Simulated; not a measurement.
# Rh3BTb, a composed functional: a self-consistent calculation at fixed positions

Program: an electronic-structure code (development build), plane waves with its own PAW datasets. The cell is strained, with displaced atoms. It was generated, and needn't be a real material.

## Input

Lengths are in Å, energies in eV and positions fractional. Keys for the starting density, mixing and convergence are left out.

```yaml
crystal:
  lattice:
    - [4.202017, -0.02699, -0.029144]
    - [-0.02699, 4.221247, 0.024419]
    - [-0.029144, 0.024419, 4.156122]
  atoms:
    - { symbol: Rh, position: [0.001067, 0.497953, 0.505553] }
    - { symbol: Rh, position: [0.48534, 0.000155, 0.485045] }
    - { symbol: Rh, position: [0.480541, 0.48816, 0.011062] }
    - { symbol: B, position: [0.5177, 0.509192, 0.508292] }
    - { symbol: Tb, position: [0.005205, 0.005397, 0.99183] }
kpoints:
  mp_grid: { grid: [4, 4, 4], shift: [0.5, 0.5, 0.0] }
magnetization:
  spin_polarized: false
scf:
  occupations: { method: gaussian, width: 0.0201 }
  lower_state_search: "off"
hamiltonian:
  pseudopotentials: { kind: paw }
  xc: { exchange: { rpw86: 0.11, slater: 0.89 }, correlation: pbe }
basis:
  ecutwfc: 420
```

## Result

- Free energy: -28599.5023 eV per cell, -5719.9005 eV per atom (its zero depends on the PAW datasets)
- Energy extrapolated to zero smearing: -28599.4906 eV per cell
- Valence electrons: 73
- k-points at the start of the run: 32
- Spin: not polarised

Electrons near each atom are the smooth valence density's integral over a sphere (radii in Å: Rh 1.40, B 1.15, Tb 1.40). The spheres may overlap, only waves up to 11 Å⁻¹ are summed, and the values aren't ionic charges.

| Atom | Electrons |
|---|---|
| Rh 1 | 16.42 |
| Rh 2 | 16.40 |
| Rh 3 | 16.43 |
| B 4 | 3.40 |
| Tb 5 | 16.98 |

Long-wave Fourier components of the smooth valence density, as its integral over the cell times exp(-iG·r), in electrons:

| h k l | d, Å | Re | Im |
|---|---|---|---|
| 0 1 0 | 4.221 | -0.84 | -1.54 |
| 1 0 0 | 4.202 | -0.71 | -3.18 |
| 0 0 1 | 4.156 | -0.84 | -0.86 |
| 1 -1 0 | 2.997 | 2.27 | -0.34 |
| 0 1 1 | 2.978 | 2.25 | -1.23 |
| 1 0 -1 | 2.975 | 2.37 | -3.41 |
| 1 1 0 | 2.959 | 1.99 | 0.02 |
| 0 1 -1 | 2.944 | 2.29 | -1.00 |
| 1 0 1 | 2.934 | 2.00 | 1.80 |
| 1 -1 -1 | 2.452 | 34.8 | 0.68 |
| 1 1 -1 | 2.412 | 33.8 | 1.58 |
| 1 -1 1 | 2.410 | 34.0 | 1.52 |
| 1 1 1 | 2.409 | 34.0 | 2.46 |
| 0 2 0 | 2.110 | 30.1 | 0.60 |

This state isn't known to be the ground state.
